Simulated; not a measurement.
# Bi2IO4Sb, a composed functional: a self-consistent calculation at fixed positions

Program: an electronic-structure code (development build), plane waves with its own PAW datasets. The cell is a known structure type with other elements put in, at an estimated volume. It was generated, and needn't be a real material.

## Input

Lengths are in Å, energies in eV and positions fractional. Keys for the starting density, mixing and convergence are left out.

```yaml
crystal:
  lattice:
    - [3.870743, 0.0, 0.0]
    - [0.0, 3.870743, 0.0]
    - [0.0, 0.0, 9.542655]
  atoms:
    - { symbol: Bi, position: [0.5, 0.5, 0.7428] }
    - { symbol: Bi, position: [0.5, 0.5, 0.2572] }
    - { symbol: I, position: [0.0, 0.0, 0.5] }
    - { symbol: O, position: [0.5, 0.0, 0.86] }
    - { symbol: O, position: [0.0, 0.5, 0.86] }
    - { symbol: O, position: [0.5, 0.0, 0.14] }
    - { symbol: O, position: [0.0, 0.5, 0.14] }
    - { symbol: Sb, position: [0.0, 0.0, 0.0] }
kpoints:
  mp_grid: { grid: [3, 3, 1], shift: [0, 0, 0] }
magnetization:
  spin_polarized: false
scf:
  occupations: { method: fermi_dirac, width: 0.122 }
hamiltonian:
  pseudopotentials: { kind: paw }
  xc:
    exchange: pbe
    correlation: pbe
    exx: { coeff: 0.41, omega: 0.283 }
basis:
  ecutwfc: 420
```

## Result

The hybrid ran on the mesh above. Its free energy and density were then corrected to a 5×5×2 mesh, by adding the change that a PBE run showed between the two meshes.

- Free energy: -41082.4931 eV per cell, -5135.3116 eV per atom (its zero depends on the PAW datasets)
- Valence electrons: 86
- k-points at the start of the run: 3
- Spin: not polarised

Electrons near each atom are the smooth valence density's integral over a sphere (radii in Å: Bi 1.40, I 1.40, O 0.95, Sb 1.40). The spheres may overlap, only waves up to 11 Å⁻¹ are summed, and the values aren't ionic charges.

| Atom | Electrons |
|---|---|
| Bi 1 | 12.68 |
| Bi 2 | 12.68 |
| I 3 | 15.16 |
| O 4 | 5.74 |
| O 5 | 5.74 |
| O 6 | 5.74 |
| O 7 | 5.74 |
| Sb 8 | 12.85 |

Long-wave Fourier components of the smooth valence density, as its integral over the cell times exp(-iG·r), in electrons:

| h k l | d, Å | Re | Im |
|---|---|---|---|
| 0 0 1 | 9.543 | 11.7 | 0.00 |
| 0 0 2 | 4.771 | -0.95 | 0.00 |
| 0 1 0 | 3.871 | 3.25 | 0.00 |
| 1 0 0 | 3.871 | 3.25 | 0.00 |
| 0 1 1 | 3.587 | -0.67 | 0.00 |
| 0 1 -1 | 3.587 | -0.67 | 0.00 |
| 1 0 1 | 3.587 | -0.67 | 0.00 |
| 1 0 -1 | 3.587 | -0.67 | 0.00 |
| 0 0 3 | 3.181 | -15.7 | 0.00 |
| 0 1 2 | 3.006 | 34.6 | 0.00 |
| 0 1 -2 | 3.006 | 34.6 | 0.00 |
| 1 0 2 | 3.006 | 34.6 | 0.00 |
| 1 0 -2 | 3.006 | 34.6 | 0.00 |
| 1 1 0 | 2.737 | 14.5 | 0.00 |

This state isn't known to be the ground state.
